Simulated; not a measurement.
# GeRbI3, PBE: a self-consistent calculation at fixed positions

Program: an electronic-structure code (development build), plane waves with its own PAW datasets. The cell is strained, with displaced atoms. It was generated, and needn't be a real material.

## Input

Lengths are in Å, energies in eV and positions fractional. Keys for the starting density, mixing and convergence are left out.

```yaml
crystal:
  lattice:
    - [5.909652, 0.003915, 0.003418]
    - [0.003915, 5.908619, -0.007002]
    - [0.003418, -0.007002, 5.917078]
  atoms:
    - { symbol: Ge, position: [0.994137, 0.998836, 0.974614] }
    - { symbol: Rb, position: [0.480701, 0.485506, 0.527438] }
    - { symbol: I, position: [0.472262, 0.999019, 0.027094] }
    - { symbol: I, position: [0.008824, 0.486174, 0.987463] }
    - { symbol: I, position: [0.990472, 0.002898, 0.46374] }
kpoints:
  mp_grid: { grid: [3, 3, 3], shift: [0.5, 0.5, 0.5] }
magnetization:
  spin_polarized: false
scf:
  occupations: { method: fermi_dirac }
  lower_state_search: "off"
hamiltonian:
  pseudopotentials: { kind: paw }
  xc: pbe
basis:
  ecutwfc: 420
```

## Result

- Free energy: -30104.6879 eV per cell, -6020.9376 eV per atom (its zero depends on the PAW datasets)
- Energy extrapolated to zero smearing: -30104.6869 eV per cell
- Valence electrons: 74
- k-points at the start of the run: 14
- Spin: not polarised

Electrons near each atom are the smooth valence density's integral over a sphere (radii in Å: Ge 1.40, Rb 1.40, I 1.40). The spheres may overlap, only waves up to 11 Å⁻¹ are summed, and the values aren't ionic charges.

| Atom | Electrons |
|---|---|
| Ge 1 | 12.49 |
| Rb 2 | 7.42 |
| I 3 | 15.10 |
| I 4 | 15.10 |
| I 5 | 15.10 |

Long-wave Fourier components of the smooth valence density, as the integral over the cell of the density times exp(-iG·r), in electrons:

| h k l | d, Å | Re | Im |
|---|---|---|---|
| 0 0 1 | 5.917 | 20.0 | -1.48 |
| 1 0 0 | 5.910 | 20.2 | -2.87 |
| 0 1 0 | 5.909 | 20.0 | -2.00 |
| 0 1 -1 | 4.186 | 3.87 | 5.06 |
| 1 0 1 | 4.184 | 4.30 | -1.50 |
| 1 1 0 | 4.181 | 4.07 | -0.45 |
| 1 0 -1 | 4.179 | 4.50 | -3.59 |
| 0 1 1 | 4.176 | 4.11 | -5.45 |
| 1 -1 0 | 4.176 | 4.28 | 1.18 |
| 1 1 -1 | 3.416 | -27.1 | -4.24 |
| 1 -1 1 | 3.416 | -27.9 | -0.05 |
| 1 1 1 | 3.413 | -28.0 | -2.48 |
| 1 -1 -1 | 3.408 | -27.2 | -1.88 |
| 0 0 2 | 2.958 | 41.1 | 4.27 |

This state isn't known to be the ground state.
